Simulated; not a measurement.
# TlHgSe2, r2SCAN: a self-consistent calculation at fixed positions

Program: an electronic-structure code (development build), plane waves with its own PAW datasets. The cell is a known structure type with other elements put in, at an estimated volume. It was generated, and needn't be a real material.

## Input

Lengths are in Å, energies in eV and positions fractional. Keys for the starting density, mixing and convergence are left out.

```yaml
crystal:
  lattice:
    - [2.063593, 3.574244, 0.0]
    - [-2.063593, 3.574244, 0.0]
    - [0.0, -2.382829, 7.331682]
  atoms:
    - { symbol: Tl, position: [0.5, 0.5, 0.5] }
    - { symbol: Hg, position: [0.0, 0.0, 0.0] }
    - { symbol: Se, position: [0.2624, 0.2624, 0.7872] }
    - { symbol: Se, position: [0.7376, 0.7376, 0.2128] }
kpoints:
  mp_grid: { grid: [5, 5, 3], shift: [0.5, 0.5, 0.0] }
magnetization:
  spin_polarized: false
scf:
  occupations: { method: gaussian, width: 0.0347 }
  lower_state_search: "off"
hamiltonian:
  pseudopotentials: { kind: paw }
  xc: r2scan
basis:
  ecutwfc: 500
```

## Result

- Free energy: -36243.5270 eV per cell, -9060.8818 eV per atom (its zero depends on the PAW datasets)
- Energy extrapolated to zero smearing: -36243.5265 eV per cell
- Valence electrons: 65
- k-points at the start of the run: 24
- Spin: not polarised

Electrons near each atom are the smooth valence density's integral over a sphere (radii in Å: Tl 1.40, Hg 1.40, Se 1.40). The spheres may overlap, only waves up to 11 Å⁻¹ are summed, and the values aren't ionic charges.

| Atom | Electrons |
|---|---|
| Tl 1 | 11.18 |
| Hg 2 | 18.46 |
| Se 3 | 14.90 |
| Se 4 | 14.90 |

Long-wave Fourier components of the smooth valence density, as its integral over the cell times exp(-iG·r), in electrons:

| h k l | d, Å | Re | Im |
|---|---|---|---|
| 0 0 1 | 7.332 | 13.7 | 0.00 |
| 0 0 2 | 3.666 | 0.79 | 0.00 |
| 0 1 0 | 3.528 | 4.14 | 0.00 |
| 1 0 0 | 3.528 | 4.14 | 0.00 |
| 1 1 -1 | 3.528 | 4.14 | 0.00 |
| 1 1 0 | 3.399 | -1.67 | 0.00 |
| 0 1 -1 | 3.399 | -1.67 | 0.00 |
| 1 0 -1 | 3.399 | -1.67 | 0.00 |
| 0 1 1 | 2.997 | 40.1 | 0.00 |
| 1 0 1 | 2.997 | 40.1 | 0.00 |
| 1 1 -2 | 2.997 | 40.1 | 0.00 |
| 0 1 -2 | 2.774 | -2.47 | 0.00 |
| 1 0 -2 | 2.774 | -2.47 | 0.00 |
| 1 1 1 | 2.774 | -2.47 | 0.00 |

This state isn't known to be the ground state.
